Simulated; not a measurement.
# Y2S6Ag2K2, PBEsol: a self-consistent calculation at fixed positions

Program: an electronic-structure code (development build), plane waves with its own PAW datasets. The cell is a known structure type with other elements put in, at an estimated volume. It was generated, and needn't be a real material.

## Input

Lengths are in Å, energies in eV and positions fractional. Keys for the starting density, mixing and convergence are left out.

```yaml
crystal:
  lattice:
    - [4.113754, 0.0, 0.0]
    - [2.056877, -6.807735, 0.0]
    - [0.0, 0.0, -10.321748]
  atoms:
    - { symbol: "Y", position: [0.0, 0.0, 0.0] }
    - { symbol: "Y", position: [0.0, 0.0, 0.5] }
    - { symbol: S, position: [0.63717, 0.72566, 0.95087] }
    - { symbol: S, position: [0.36283, 0.27434, 0.45087] }
    - { symbol: S, position: [0.36283, 0.27434, 0.04913] }
    - { symbol: S, position: [0.63717, 0.72566, 0.54913] }
    - { symbol: Ag, position: [0.53155, 0.9369, 0.75] }
    - { symbol: Ag, position: [0.46845, 0.0631, 0.25] }
    - { symbol: S, position: [0.0787, 0.8426, 0.25] }
    - { symbol: S, position: [0.9213, 0.1574, 0.75] }
    - { symbol: K, position: [0.24967, 0.50066, 0.75] }
    - { symbol: K, position: [0.75033, 0.49934, 0.25] }
kpoints:
  mp_grid: { grid: [5, 3, 2], shift: [0.0, 0.5, 0.0] }
magnetization:
  spin_polarized: false
scf:
  occupations: { method: fermi_dirac }
  lower_state_search: "off"
hamiltonian:
  pseudopotentials: { kind: paw }
  xc: pbesol
basis:
  ecutwfc: 420
```

## Result

- Free energy: -30990.1086 eV per cell, -2582.5090 eV per atom (its zero depends on the PAW datasets)
- Energy extrapolated to zero smearing: -30989.9584 eV per cell
- Valence electrons: 114
- k-points at the start of the run: 16
- Spin: not polarised

Electrons near each atom are the smooth valence density's integral over a sphere (radii in Å: Y 1.40, S 1.32, Ag 1.40, K 1.40). The spheres may overlap, only waves up to 11 Å⁻¹ are summed, and the values aren't ionic charges.

| Atom | Electrons |
|---|---|
| Y 1 | 8.80 |
| Y 2 | 8.80 |
| S 3 | 5.23 |
| S 4 | 5.23 |
| S 5 | 5.23 |
| S 6 | 5.23 |
| Ag 7 | 18.13 |
| Ag 8 | 18.13 |
| S 9 | 5.30 |
| S 10 | 5.30 |
| K 11 | 7.84 |
| K 12 | 7.84 |

Long-wave Fourier components of the smooth valence density, as its integral over the cell times exp(-iG·r), in electrons:

| h k l | d, Å | Re | Im |
|---|---|---|---|
| 0 1 0 | 6.808 | 37.2 | 0.00 |
| 0 1 1 | 5.683 | -10.7 | 0.00 |
| 0 1 -1 | 5.683 | 10.7 | 0.00 |
| 0 0 2 | 5.161 | -24.6 | 0.00 |
| 0 1 2 | 4.113 | -7.35 | 0.00 |
| 0 1 -2 | 4.113 | -7.35 | 0.00 |
| 1 0 0 | 3.938 | -18.7 | 0.00 |
| 1 1 0 | 3.938 | -18.7 | 0.00 |
| 1 0 1 | 3.679 | -0.41 | 0.00 |
| 1 0 -1 | 3.679 | 0.41 | 0.00 |
| 1 1 1 | 3.679 | 0.41 | 0.00 |
| 1 1 -1 | 3.679 | -0.41 | 0.00 |
| 0 2 0 | 3.404 | 27.6 | 0.00 |
| 0 2 1 | 3.233 | -12.2 | 0.00 |

This state isn't known to be the ground state.
